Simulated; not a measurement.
# F6Rb2KCr, PBE: a self-consistent calculation at fixed positions

Program: an electronic-structure code (development build), plane waves with its own PAW datasets. The cell is strained, with displaced atoms. It was generated, and needn't be a real material.

## Input

Lengths are in Å, energies in eV and positions fractional. Keys for the starting density, mixing and convergence are left out.

```yaml
crystal:
  lattice:
    - [-0.031346, 4.478285, 4.401358]
    - [4.569257, 0.002135, 4.367876]
    - [4.531797, 4.407344, 0.039596]
  atoms:
    - { symbol: F, position: [0.781896, 0.221555, 0.221789] }
    - { symbol: F, position: [0.225478, 0.765304, 0.242981] }
    - { symbol: F, position: [0.226849, 0.798346, 0.769198] }
    - { symbol: F, position: [0.786422, 0.205475, 0.782843] }
    - { symbol: F, position: [0.221312, 0.221802, 0.77965] }
    - { symbol: F, position: [0.78133, 0.782838, 0.223583] }
    - { symbol: Rb, position: [0.247795, 0.24186, 0.263186] }
    - { symbol: Rb, position: [0.752169, 0.745885, 0.752474] }
    - { symbol: K, position: [0.500263, 0.510245, 0.493651] }
    - { symbol: Cr, position: [0.007985, 0.998254, 0.003545] }
kpoints:
  mp_grid: { grid: [4, 4, 4], shift: [0.5, 0.5, 0.5] }
magnetization:
  spin_polarized: false
scf:
  occupations: { method: fermi_dirac }
  lower_state_search: "off"
hamiltonian:
  pseudopotentials: { kind: paw }
  xc: pbe
basis:
  ecutwfc: 420
```

## Result

- Free energy: -16309.8109 eV per cell, -1630.9811 eV per atom (its zero depends on the PAW datasets)
- Energy extrapolated to zero smearing: -16309.6056 eV per cell
- Valence electrons: 83
- k-points at the start of the run: 32
- Spin: not polarised

Electrons near each atom are the smooth valence density's integral over a sphere (radii in Å: F 0.96, Rb 1.40, K 1.40, Cr 1.40). The spheres may overlap, only waves up to 11 Å⁻¹ are summed, and the values aren't ionic charges.

| Atom | Electrons |
|---|---|
| F 1 | 6.69 |
| F 2 | 6.69 |
| F 3 | 6.69 |
| F 4 | 6.69 |
| F 5 | 6.71 |
| F 6 | 6.71 |
| Rb 7 | 7.44 |
| Rb 8 | 7.44 |
| K 9 | 7.96 |
| Cr 10 | 13.87 |

Long-wave Fourier components of the smooth valence density, as its integral over the cell times exp(-iG·r), in electrons:

| h k l | d, Å | Re | Im |
|---|---|---|---|
| 1 0 0 | 5.197 | 12.0 | -0.74 |
| 1 1 1 | 5.150 | 11.9 | -0.84 |
| 0 1 0 | 5.143 | 12.9 | 0.58 |
| 0 0 1 | 5.087 | 10.0 | -0.63 |
| 0 1 1 | 4.566 | 19.5 | 0.07 |
| 1 0 1 | 4.441 | 19.2 | 1.25 |
| 1 1 0 | 4.364 | 19.3 | -1.50 |
| 1 -1 0 | 3.208 | 14.4 | 0.48 |
| 1 1 2 | 3.159 | 13.5 | -0.21 |
| 1 2 1 | 3.157 | 14.4 | 1.79 |
| 1 0 -1 | 3.152 | 13.6 | 1.03 |
| 2 1 1 | 3.139 | 13.6 | -1.19 |
| 0 1 -1 | 3.087 | 13.3 | -2.28 |
| 1 -1 -1 | 2.749 | 2.60 | -0.58 |

This state isn't known to be the ground state.
